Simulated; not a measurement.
# Cd3Gd, r2SCAN: a self-consistent calculation at fixed positions

Program: an electronic-structure code (development build), plane waves with its own PAW datasets. The cell is a known structure type with other elements put in, at an estimated volume. It was generated, and needn't be a real material.

## Input

Lengths are in Å, energies in eV and positions fractional. Keys for the starting density, mixing and convergence are left out.

```yaml
crystal:
  lattice:
    - [4.59424773, 0.0, 0.0]
    - [0.0, 4.59424773, 0.0]
    - [0.0, 0.0, 4.59424773]
  atoms:
    - { symbol: Cd, position: [0.0, 0.5, 0.5] }
    - { symbol: Cd, position: [0.5, 0.0, 0.5] }
    - { symbol: Cd, position: [0.5, 0.5, 0.0] }
    - { symbol: Gd, position: [0.0, 0.0, 0.0] }
kpoints:
  mp_grid: { grid: [4, 4, 4], shift: [0.5, 0.5, 0.5] }
magnetization:
  spin_polarized: false
scf:
  occupations: { method: fermi_dirac, width: 0.0826 }
  lower_state_search: standard
hamiltonian:
  pseudopotentials: { kind: paw }
  xc: r2scan
basis:
  ecutwfc: 500
```

## Result

- Free energy: -34143.8460 eV per cell, -8535.9615 eV per atom (its zero depends on the PAW datasets)
- Energy extrapolated to zero smearing: -34143.7799 eV per cell
- Valence electrons: 78
- k-points at the start of the run: 32 (the crystal's symmetry wasn't imposed)
- Spin: not polarised

Electrons near each atom are the smooth valence density's integral over a sphere (radii in Å: Cd 1.40, Gd 1.40). The spheres may overlap, only waves up to 11 Å⁻¹ are summed, and the values aren't ionic charges.

| Atom | Electrons |
|---|---|
| Cd 1 | 18.77 |
| Cd 2 | 18.77 |
| Cd 3 | 18.77 |
| Gd 4 | 15.83 |

Long-wave Fourier components of the smooth valence density, as its integral over the cell times exp(-iG·r), in electrons:

| h k l | d, Å | Re | Im |
|---|---|---|---|
| 0 0 1 | 4.594 | -2.81 | 0.00 |
| 0 1 0 | 4.594 | -2.81 | 0.00 |
| 1 0 0 | 4.594 | -2.81 | 0.00 |
| 0 1 1 | 3.249 | -3.00 | 0.00 |
| 0 1 -1 | 3.249 | -3.00 | 0.00 |
| 1 0 1 | 3.249 | -3.00 | 0.00 |
| 1 0 -1 | 3.249 | -3.00 | 0.00 |
| 1 1 0 | 3.249 | -3.00 | 0.00 |
| 1 -1 0 | 3.249 | -3.00 | 0.00 |
| 1 1 1 | 2.652 | 46.2 | 0.00 |
| 1 1 -1 | 2.652 | 46.2 | 0.00 |
| 1 -1 1 | 2.652 | 46.2 | 0.00 |
| 1 -1 -1 | 2.652 | 46.2 | 0.00 |
| 0 0 2 | 2.297 | 40.4 | 0.00 |

This state isn't known to be the ground state.
